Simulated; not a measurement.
# Na2Ta2Ag2, r2SCAN: a self-consistent calculation at fixed positions

Program: an electronic-structure code (development build), plane waves with its own PAW datasets. The cell is a known structure type with other elements put in, at an estimated volume, with no exact symmetry. It was generated, and needn't be a real material.

## Input

Lengths are in Å, energies in eV and positions fractional. Keys for the starting density, mixing and convergence are left out.

```yaml
crystal:
  lattice:
    - [-2.25829915, 3.69262863, 3.83992354]
    - [4.51753522, -0.00083405, 0.00135143]
    - [2.2569336, 3.69166447, -3.83979848]
  atoms:
    - { symbol: Na, position: [0.634122, 0.582945, 0.385879] }
    - { symbol: Na, position: [0.221162, 0.695631, 0.79356] }
    - { symbol: Ta, position: [0.630188, 0.32963, 0.9764] }
    - { symbol: Ta, position: [0.015093, 0.313781, 0.383324] }
    - { symbol: Ag, position: [0.207495, 0.972618, 0.247331] }
    - { symbol: Ag, position: [0.752346, 0.976541, 0.794239] }
kpoints:
  mp_grid: { grid: [4, 5, 4], shift: [0.5, 0.5, 0.5] }
magnetization:
  spin_polarized: false
scf:
  occupations: { method: fermi_dirac, width: 0.0135 }
  lower_state_search: "off"
hamiltonian:
  pseudopotentials: { kind: paw }
  xc: r2scan
basis:
  ecutwfc: 500
```

## Result

- Free energy: -38066.6138 eV per cell, -6344.4356 eV per atom (its zero depends on the PAW datasets)
- Energy extrapolated to zero smearing: -38066.6122 eV per cell
- Valence electrons: 82
- k-points at the start of the run: 40
- Spin: not polarised

Electrons near each atom are the smooth valence density's integral over a sphere (radii in Å: Na 1.40, Ta 1.40, Ag 1.40). The spheres may overlap, only waves up to 11 Å⁻¹ are summed, and the values aren't ionic charges.

| Atom | Electrons |
|---|---|
| Na 1 | 8.47 |
| Na 2 | 8.41 |
| Ta 3 | 11.09 |
| Ta 4 | 11.08 |
| Ag 5 | 18.30 |
| Ag 6 | 18.38 |

Long-wave Fourier components of the smooth valence density, as its integral over the cell times exp(-iG·r), in electrons:

| h k l | d, Å | Re | Im |
|---|---|---|---|
| 1 0 0 | 5.323 | 3.95 | 5.27 |
| 0 0 1 | 5.323 | 3.50 | -3.62 |
| 0 1 0 | 3.895 | 13.0 | 0.22 |
| 1 -1 -1 | 3.893 | 17.6 | 1.39 |
| 1 -1 0 | 3.854 | -1.81 | -1.24 |
| 0 1 1 | 3.853 | -1.22 | 1.11 |
| 1 0 -1 | 3.841 | 11.6 | 9.77 |
| 1 0 1 | 3.692 | -25.9 | -1.25 |
| 0 1 -1 | 2.721 | 12.1 | -3.72 |
| 1 1 0 | 2.721 | 13.1 | -5.79 |
| 2 -1 -1 | 2.720 | 9.62 | -7.05 |
| 1 -1 -2 | 2.719 | 10.5 | -5.48 |
| 1 -1 1 | 2.680 | -26.4 | -12.9 |
| 2 -1 0 | 2.679 | -20.7 | 17.9 |

This state isn't known to be the ground state.
